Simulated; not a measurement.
# I2CH2, HSE06: a self-consistent calculation at fixed positions

Program: an electronic-structure code (development build), plane waves with its own PAW datasets. The cell matches entry 2100678 of the Crystallography Open Database, at 0.985 times its volume per atom.

## Input

Lengths are in Å, energies in eV and positions fractional. Keys for the starting density, mixing and convergence are left out.

```yaml
crystal:
  lattice:
    - [-3.686461, 0.0, 2.384783]
    - [3.686461, 0.0, 2.384783]
    - [0.0, 6.53475, 2.384783]
  atoms:
    - { symbol: I, position: [0.10695, 0.10695, 0.27046] }
    - { symbol: I, position: [0.37741, 0.37741, 0.72954] }
    - { symbol: C, position: [0.99674, 0.99674, 0.0] }
    - { symbol: H, position: [0.76458, 0.98842, 0.0] }
    - { symbol: H, position: [0.98842, 0.76458, 0.0] }
kpoints:
  mp_grid: { grid: [3, 3, 2], shift: [0, 0, 0] }
magnetization:
  spin_polarized: false
scf:
  occupations: { method: fermi_dirac }
hamiltonian:
  pseudopotentials: { kind: paw }
  xc: hse06
basis:
  ecutwfc: 420
```

## Result

The hybrid ran on the mesh above. Its free energy and density were then corrected to a 5×5×3 mesh, by adding the change that a PBE run showed between the two meshes.

- Free energy: -15317.2173 eV per cell, -3063.4435 eV per atom (its zero depends on the PAW datasets)
- Valence electrons: 40
- k-points at the start of the run: 8
- Spin: not polarised

Electrons near each atom are the smooth valence density's integral over a sphere (radii in Å: I 1.40, C 1.06, H 0.66). The spheres may overlap, only waves up to 11 Å⁻¹ are summed, and the values aren't ionic charges.

| Atom | Electrons |
|---|---|
| I 1 | 15.14 |
| I 2 | 15.14 |
| C 3 | 4.38 |
| H 4 | 0.99 |
| H 5 | 0.99 |

Long-wave Fourier components of the smooth valence density, as its integral over the cell times exp(-iG·r), in electrons:

| h k l | d, Å | Re | Im |
|---|---|---|---|
| 0 0 1 | 6.535 | 1.43 | 0.00 |
| 0 1 0 | 3.829 | 4.39 | -15.0 |
| 0 1 1 | 3.829 | 4.39 | -15.0 |
| 1 0 0 | 3.829 | 4.39 | -15.0 |
| 1 0 1 | 3.829 | 4.39 | -15.0 |
| 1 -1 0 | 3.687 | 26.4 | 0.00 |
| 0 0 2 | 3.267 | -17.3 | 0.00 |
| 1 -1 1 | 3.211 | 0.13 | 0.00 |
| 1 -1 -1 | 3.211 | 0.13 | 0.00 |
| 0 1 2 | 2.948 | 2.10 | 17.3 |
| 0 1 -1 | 2.948 | 2.11 | 17.3 |
| 1 0 2 | 2.948 | 2.10 | 17.3 |
| 1 0 -1 | 2.948 | 2.11 | 17.3 |
| 1 -1 2 | 2.445 | -13.9 | 0.00 |

This state isn't known to be the ground state.
